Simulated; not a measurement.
# Bi2O4ClGd, PBE: a self-consistent calculation at fixed positions

Program: an electronic-structure code (development build), plane waves with its own PAW datasets. The cell matches entry 1526493 of the Crystallography Open Database, at 1.007 times its volume per atom.

## Input

Lengths are in Å, energies in eV and positions fractional. Keys for the starting density, mixing and convergence are left out.

```yaml
crystal:
  lattice:
    - [3.884595, 0.0, 0.0]
    - [0.0, 3.884595, 0.0]
    - [0.0, 0.0, 8.942245]
  atoms:
    - { symbol: Bi, position: [0.5, 0.5, 0.7176] }
    - { symbol: Bi, position: [0.5, 0.5, 0.2824] }
    - { symbol: O, position: [0.5, 0.0, 0.843] }
    - { symbol: O, position: [0.0, 0.5, 0.843] }
    - { symbol: O, position: [0.5, 0.0, 0.157] }
    - { symbol: O, position: [0.0, 0.5, 0.157] }
    - { symbol: Cl, position: [0.0, 0.0, 0.5] }
    - { symbol: Gd, position: [0.0, 0.0, 0.0] }
kpoints:
  mp_grid: { grid: [5, 5, 2], shift: [0.5, 0.5, 0.0] }
magnetization:
  spin_polarized: false
scf:
  occupations: { method: fermi_dirac }
  lower_state_search: "off"
hamiltonian:
  pseudopotentials: { kind: paw }
  xc: pbe
basis:
  ecutwfc: 420
```

## Result

- Free energy: -37472.9235 eV per cell, -4684.1154 eV per atom (its zero depends on the PAW datasets)
- Energy extrapolated to zero smearing: -37472.5751 eV per cell
- Valence electrons: 79
- k-points at the start of the run: 12
- Spin: not polarised

Electrons near each atom are the smooth valence density's integral over a sphere (radii in Å: Bi 1.40, O 0.95, Cl 1.28, Gd 1.40). The spheres may overlap, only waves up to 11 Å⁻¹ are summed, and the values aren't ionic charges.

| Atom | Electrons |
|---|---|
| Bi 1 | 12.71 |
| Bi 2 | 12.71 |
| O 3 | 5.68 |
| O 4 | 5.68 |
| O 5 | 5.68 |
| O 6 | 5.68 |
| Cl 7 | 6.19 |
| Gd 8 | 15.87 |

Long-wave Fourier components of the smooth valence density, as its integral over the cell times exp(-iG·r), in electrons:

| h k l | d, Å | Re | Im |
|---|---|---|---|
| 0 0 1 | 8.942 | 17.5 | 0.00 |
| 0 0 2 | 4.471 | -9.25 | 0.00 |
| 0 1 0 | 3.885 | -2.11 | 0.00 |
| 1 0 0 | 3.885 | -2.11 | 0.00 |
| 0 1 1 | 3.563 | 11.5 | 0.00 |
| 0 1 -1 | 3.563 | 11.5 | 0.00 |
| 1 0 1 | 3.563 | 11.5 | 0.00 |
| 1 0 -1 | 3.563 | 11.5 | 0.00 |
| 0 0 3 | 2.981 | -1.78 | 0.00 |
| 0 1 2 | 2.932 | 27.7 | 0.00 |
| 0 1 -2 | 2.932 | 27.7 | 0.00 |
| 1 0 2 | 2.932 | 27.7 | 0.00 |
| 1 0 -2 | 2.932 | 27.7 | 0.00 |
| 1 1 0 | 2.747 | 9.98 | 0.00 |

This state isn't known to be the ground state.
